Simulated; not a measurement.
# Fe4B3SiGd2, a composed functional: a self-consistent calculation at fixed positions

Program: an electronic-structure code (development build), plane waves with its own PAW datasets. The cell is a crystal's, with a point defect. It was generated, and needn't be a real material.

## Input

Lengths are in Å, energies in eV and positions fractional. Keys for the starting density, mixing and convergence are left out.

```yaml
crystal:
  lattice:
    - [-0.014602, 7.279611, -0.01346]
    - [3.712772, -0.007301, -0.02394]
    - [1.88472, 1.825244, -4.985767]
  atoms:
    - { symbol: Fe, position: [0.382754, 0.248838, 0.501491] }
    - { symbol: Fe, position: [0.896621, 0.271726, 0.53428] }
    - { symbol: Fe, position: [0.108472, 0.767184, 0.533527] }
    - { symbol: Fe, position: [0.637519, 0.7163, 0.498013] }
    - { symbol: B, position: [0.186488, 0.424178, 0.220961] }
    - { symbol: Si, position: [0.676616, 0.476411, 0.253262] }
    - { symbol: B, position: [0.298997, 0.604379, 0.769605] }
    - { symbol: B, position: [0.793214, 0.626631, 0.771204] }
    - { symbol: Gd, position: [0.986771, 0.028745, 0.049266] }
    - { symbol: Gd, position: [0.509379, 0.068865, 0.951697] }
kpoints:
  mp_grid: { grid: [3, 5, 4], shift: [0.5, 0.0, 0.0] }
magnetization:
  spin_polarized: false
scf:
  occupations: { method: fermi_dirac }
  lower_state_search: "off"
hamiltonian:
  pseudopotentials: { kind: paw }
  xc: { exchange: { rpw86: 0.26, b88: 0.74 }, correlation: lda }
basis:
  ecutwfc: 420
```

## Result

- Free energy: -38092.7257 eV per cell, -3809.2726 eV per atom (its zero depends on the PAW datasets)
- Energy extrapolated to zero smearing: -38092.3141 eV per cell
- Valence electrons: 113
- k-points at the start of the run: 31
- Spin: not polarised

Electrons near each atom are the smooth valence density's integral over a sphere (radii in Å: Fe 1.40, B 1.15, Si 1.40, Gd 1.40). The spheres may overlap, only waves up to 11 Å⁻¹ are summed, and the values aren't ionic charges.

| Atom | Electrons |
|---|---|
| Fe 1 | 16.00 |
| Fe 2 | 16.08 |
| Fe 3 | 15.89 |
| Fe 4 | 16.50 |
| B 5 | 2.63 |
| Si 6 | 4.89 |
| B 7 | 2.70 |
| B 8 | 2.85 |
| Gd 9 | 16.02 |
| Gd 10 | 16.00 |

Long-wave Fourier components of the smooth valence density, as its integral over the cell times exp(-iG·r), in electrons:

| h k l | d, Å | Re | Im |
|---|---|---|---|
| 1 0 0 | 6.827 | 2.18 | 3.70 |
| 0 0 1 | 4.970 | -27.2 | 5.51 |
| 1 0 1 | 4.909 | -1.31 | -3.14 |
| 0 1 1 | 3.493 | 21.7 | -6.27 |
| 1 0 -1 | 3.484 | -1.88 | 3.44 |
| 0 1 0 | 3.463 | 13.7 | -6.05 |
| 2 0 1 | 3.422 | 13.0 | 1.21 |
| 2 0 0 | 3.414 | 23.3 | -0.19 |
| 1 1 1 | 3.264 | 0.28 | 3.98 |
| 1 -1 0 | 3.262 | 4.89 | -5.71 |
| 1 -1 -1 | 2.975 | -6.02 | 13.3 |
| 1 1 0 | 2.940 | -0.31 | 1.37 |
| 1 0 2 | 2.649 | -0.48 | -15.9 |
| 2 -1 0 | 2.604 | -19.5 | 10.4 |

This state isn't known to be the ground state.
